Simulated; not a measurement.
# Ce2B2N2, PBE: a self-consistent calculation at fixed positions

Program: an electronic-structure code (development build), plane waves with its own PAW datasets. The cell is a known structure type with other elements put in, then strained and with its atoms displaced. It was generated, and needn't be a real material.

## Input

Lengths are in Å, energies in eV and positions fractional. Keys for the starting density, mixing and convergence are left out.

```yaml
crystal:
  lattice:
    - [3.776888, -0.032636, 0.111494]
    - [1.942277, -6.271383, 0.029166]
    - [-0.103418, -0.014947, -3.483273]
  atoms:
    - { symbol: Ce, position: [0.155932, 0.721972, 0.744699] }
    - { symbol: Ce, position: [0.858459, 0.285293, 0.274455] }
    - { symbol: B, position: [0.463345, 0.079434, 0.725588] }
    - { symbol: B, position: [0.530821, 0.921737, 0.229833] }
    - { symbol: "N", position: [0.342293, 0.331266, 0.752179] }
    - { symbol: "N", position: [0.657186, 0.671216, 0.252555] }
kpoints:
  mp_grid: { grid: [5, 3, 5], shift: [0.0, 0.0, 0.0] }
magnetization:
  spin_polarized: false
scf:
  occupations: { method: fermi_dirac }
  lower_state_search: "off"
hamiltonian:
  pseudopotentials: { kind: paw }
  xc: pbe
basis:
  ecutwfc: 420
```

## Result

- Free energy: -14237.7102 eV per cell, -2372.9517 eV per atom (its zero depends on the PAW datasets)
- Energy extrapolated to zero smearing: -14237.6054 eV per cell
- Valence electrons: 40
- k-points at the start of the run: 38
- Spin: not polarised

Electrons near each atom are the smooth valence density's integral over a sphere (radii in Å: Ce 1.40, B 1.15, N 1.02). The spheres may overlap, only waves up to 11 Å⁻¹ are summed, and the values aren't ionic charges.

| Atom | Electrons |
|---|---|
| Ce 1 | 9.42 |
| Ce 2 | 9.42 |
| B 3 | 3.06 |
| B 4 | 3.08 |
| N 5 | 4.94 |
| N 6 | 4.95 |

Long-wave Fourier components of the smooth valence density, as its integral over the cell times exp(-iG·r), in electrons:

| h k l | d, Å | Re | Im |
|---|---|---|---|
| 0 1 0 | 6.254 | -3.69 | 0.10 |
| 1 1 0 | 3.629 | 1.16 | -0.59 |
| 1 0 0 | 3.593 | -0.49 | -0.40 |
| 0 0 1 | 3.479 | -1.13 | 0.06 |
| 0 2 0 | 3.127 | -10.9 | 0.46 |
| 0 1 1 | 3.052 | -1.66 | 0.79 |
| 0 1 -1 | 3.028 | 1.90 | 0.50 |
| 1 2 0 | 2.822 | -2.18 | 0.52 |
| 1 -1 0 | 2.773 | -2.52 | 0.18 |
| 1 1 -1 | 2.582 | 10.5 | -0.06 |
| 1 0 -1 | 2.577 | -11.2 | -0.12 |
| 1 1 1 | 2.446 | -10.1 | 0.63 |
| 1 0 1 | 2.429 | 9.31 | -0.45 |
| 0 2 1 | 2.336 | -0.79 | 0.07 |

This state isn't known to be the ground state.
